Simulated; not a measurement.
# Tb2Cu2Sb4, LDA: a self-consistent calculation at fixed positions

Program: an electronic-structure code (development build), plane waves with its own PAW datasets. The cell is strained, with displaced atoms. It was generated, and needn't be a real material.

## Input

Lengths are in Å, energies in eV and positions fractional. Keys for the starting density, mixing and convergence are left out.

```yaml
crystal:
  lattice:
    - [4.371037, 0.037571, -0.116169]
    - [0.037571, 4.207898, 0.047512]
    - [-0.269875, 0.110376, 9.417131]
  atoms:
    - { symbol: Tb, position: [0.249533, 0.251559, 0.74758] }
    - { symbol: Tb, position: [0.753852, 0.754616, 0.25243] }
    - { symbol: Cu, position: [0.748558, 0.238122, 0.003488] }
    - { symbol: Cu, position: [0.249216, 0.735145, 0.99751] }
    - { symbol: Sb, position: [0.741661, 0.246095, 0.496817] }
    - { symbol: Sb, position: [0.244888, 0.743647, 0.495971] }
    - { symbol: Sb, position: [0.251609, 0.251583, 0.163464] }
    - { symbol: Sb, position: [0.754268, 0.75091, 0.834987] }
kpoints:
  mp_grid: { grid: [4, 4, 2], shift: [0.0, 0.5, 0.5] }
magnetization:
  spin_polarized: false
scf:
  occupations: { method: gaussian, width: 0.0931 }
  lower_state_search: "off"
hamiltonian:
  pseudopotentials: { kind: paw }
  xc: lda
basis:
  ecutwfc: 420
```

## Result

- Free energy: -57917.2806 eV per cell, -7239.6601 eV per atom (its zero depends on the PAW datasets)
- Energy extrapolated to zero smearing: -57917.0609 eV per cell
- Valence electrons: 136
- k-points at the start of the run: 16
- Spin: not polarised

Electrons near each atom are the smooth valence density's integral over a sphere (radii in Å: Tb 1.40, Cu 1.40, Sb 1.40). The spheres may overlap, only waves up to 11 Å⁻¹ are summed, and the values aren't ionic charges.

| Atom | Electrons |
|---|---|
| Tb 1 | 16.97 |
| Tb 2 | 17.00 |
| Cu 3 | 18.65 |
| Cu 4 | 18.67 |
| Sb 5 | 13.21 |
| Sb 6 | 13.21 |
| Sb 7 | 13.32 |
| Sb 8 | 13.32 |

Long-wave Fourier components of the smooth valence density, as its integral over the cell times exp(-iG·r), in electrons:

| h k l | d, Å | Re | Im |
|---|---|---|---|
| 0 0 1 | 9.405 | 22.6 | -0.68 |
| 0 0 2 | 4.702 | 15.8 | 0.75 |
| 1 0 0 | 4.365 | 0.29 | -0.01 |
| 0 1 0 | 4.207 | -0.25 | -0.03 |
| 1 0 -1 | 4.046 | -9.70 | -0.14 |
| 1 0 1 | 3.878 | 9.96 | -0.04 |
| 0 1 1 | 3.874 | 8.48 | -0.56 |
| 0 1 -1 | 3.806 | -8.73 | 0.33 |
| 1 0 -2 | 3.292 | 15.8 | -0.50 |
| 0 1 2 | 3.173 | -19.0 | -0.14 |
| 0 0 3 | 3.135 | -5.88 | -1.79 |
| 1 0 2 | 3.114 | -16.3 | 0.15 |
| 0 1 -2 | 3.099 | 17.4 | -0.22 |
| 1 1 0 | 3.058 | 5.71 | 5.22 |

This state isn't known to be the ground state.
